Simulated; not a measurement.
# TiB15N16, PBE +U: a self-consistent calculation at fixed positions

Program: an electronic-structure code (development build), plane waves with its own PAW datasets. The cell is a crystal's, with a point defect. It was generated, and needn't be a real material.

## Input

Lengths are in Å, energies in eV and positions fractional. Keys for the starting density, mixing and convergence are left out.

```yaml
crystal:
  lattice:
    - [-3.66334832, 3.66334832, 3.66334832]
    - [3.66334832, -3.66334832, 3.66334832]
    - [3.66334832, 3.66334832, -3.66334832]
  atoms:
    - { symbol: Ti, position: [0.0, 0.0, 0.0], spin: 2.0 }
    - { symbol: B, position: [0.0, 0.25, 0.75] }
    - { symbol: B, position: [0.0, 0.5, 0.5] }
    - { symbol: B, position: [0.0, 0.75, 0.25] }
    - { symbol: B, position: [0.25, 0.0, 0.75] }
    - { symbol: B, position: [0.25, 0.25, 0.5] }
    - { symbol: B, position: [0.25, 0.5, 0.25] }
    - { symbol: B, position: [0.25, 0.75, 0.0] }
    - { symbol: B, position: [0.5, 0.0, 0.5] }
    - { symbol: B, position: [0.5, 0.25, 0.25] }
    - { symbol: B, position: [0.5, 0.5, 0.0] }
    - { symbol: B, position: [0.5, 0.75, 0.75] }
    - { symbol: B, position: [0.75, 0.0, 0.25] }
    - { symbol: B, position: [0.75, 0.25, 0.0] }
    - { symbol: B, position: [0.75, 0.5, 0.75] }
    - { symbol: B, position: [0.75, 0.75, 0.5] }
    - { symbol: "N", position: [0.25, 0.25, 0.25] }
    - { symbol: "N", position: [0.25, 0.5, 0.0] }
    - { symbol: "N", position: [0.25, 0.75, 0.75] }
    - { symbol: "N", position: [0.25, 0.0, 0.5] }
    - { symbol: "N", position: [0.5, 0.25, 0.0] }
    - { symbol: "N", position: [0.5, 0.5, 0.75] }
    - { symbol: "N", position: [0.5, 0.75, 0.5] }
    - { symbol: "N", position: [0.5, 0.0, 0.25] }
    - { symbol: "N", position: [0.75, 0.25, 0.75] }
    - { symbol: "N", position: [0.75, 0.5, 0.5] }
    - { symbol: "N", position: [0.75, 0.75, 0.25] }
    - { symbol: "N", position: [0.75, 0.0, 0.0] }
    - { symbol: "N", position: [0.0, 0.25, 0.5] }
    - { symbol: "N", position: [0.0, 0.5, 0.25] }
    - { symbol: "N", position: [0.0, 0.75, 0.0] }
    - { symbol: "N", position: [0.0, 0.0, 0.75] }
kpoints:
  mp_grid: { grid: [4, 4, 4], shift: [0.0, 0.0, 0.0] }
magnetization:
  spin_polarized: true
scf:
  occupations: { method: fermi_dirac }
hamiltonian:
  pseudopotentials: { kind: paw }
  xc: pbe
  hubbard:
    projectors: all-electron-ortho-atomic
    sites: [{ species: Ti, l: d, u_eff: 3.41 }]
basis:
  ecutwfc: 420
total_charge: -1
```

## Result

- Free energy: -10986.6228 eV per cell, -343.3320 eV per atom (its zero depends on the PAW datasets)
- Energy extrapolated to zero smearing: -10986.5828 eV per cell
- Valence electrons: 138
- k-points at the start of the run: 36 (the crystal's symmetry wasn't imposed)
- Spin: collinear
- Total spin moment of the cell: about 1.0 μB

Electrons near each atom are the smooth valence density's integral over a sphere (radii in Å: Ti 1.40, B 1.15, N 1.02). The spheres may overlap, only waves up to 11 Å⁻¹ are summed, and the values aren't ionic charges. The spin moments are the program's own, from other spheres that don't overlap.

| Atom | Electrons | Spin moment, μB |
|---|---|---|
| Ti 1 | 16.03 | 0.39 |
| B 2 | 4.15 | 0.01 |
| B 3 | 4.14 | 0.00 |
| B 4 | 4.15 | 0.01 |
| B 5 | 4.15 | 0.01 |
| B 6 | 4.14 | 0.00 |
| B 7 | 4.15 | 0.01 |
| B 8 | 4.14 | 0.00 |
| B 9 | 4.14 | 0.00 |
| B 10 | 4.15 | 0.01 |
| B 11 | 4.14 | 0.00 |
| B 12 | 4.15 | 0.01 |
| B 13 | 4.15 | 0.01 |
| B 14 | 4.14 | 0.00 |
| B 15 | 4.15 | 0.01 |
| B 16 | 4.14 | 0.00 |
| N 17 | 5.77 | -0.01 |
| N 18 | 5.44 | 0.00 |
| N 19 | 5.44 | 0.00 |
| N 20 | 5.44 | 0.00 |
| N 21 | 5.44 | 0.00 |
| N 22 | 5.44 | 0.00 |
| N 23 | 5.44 | 0.00 |
| N 24 | 5.44 | 0.00 |
| N 25 | 5.44 | 0.00 |
| N 26 | 5.44 | 0.00 |
| N 27 | 5.44 | 0.00 |
| N 28 | 5.77 | -0.01 |
| N 29 | 5.44 | 0.00 |
| N 30 | 5.44 | 0.00 |
| N 31 | 5.77 | -0.01 |
| N 32 | 5.77 | -0.01 |

Eigenvalues of the Hubbard occupation matrices (spin up; spin down):

- Ti 1 3d: 0.13 0.34 0.35 0.35 0.83; 0.11 0.12 0.33 0.34 0.34

Long-wave Fourier components of the smooth valence density, as its integral over the cell times exp(-iG·r), in electrons:

| h k l | d, Å | Re | Im |
|---|---|---|---|
| 0 0 1 | 5.181 | 7.84 | 0.00 |
| 0 1 0 | 5.181 | 7.87 | 0.00 |
| 0 1 -1 | 5.181 | 7.87 | 0.00 |
| 1 0 0 | 5.181 | 7.87 | 0.00 |
| 1 0 -1 | 5.181 | 7.87 | 0.00 |
| 1 -1 0 | 5.181 | 7.84 | 0.00 |
| 1 1 -1 | 3.663 | 6.93 | 0.00 |
| 1 -1 1 | 3.663 | 6.91 | 0.00 |
| 1 -1 -1 | 3.663 | 6.91 | 0.00 |
| 0 1 1 | 2.991 | 6.26 | 0.12 |
| 0 1 -2 | 2.991 | 6.26 | 0.12 |
| 0 2 -1 | 2.991 | 6.31 | -0.10 |
| 1 0 1 | 2.991 | 6.26 | 0.12 |
| 1 0 -2 | 2.991 | 6.26 | 0.12 |

This state isn't known to be the ground state.
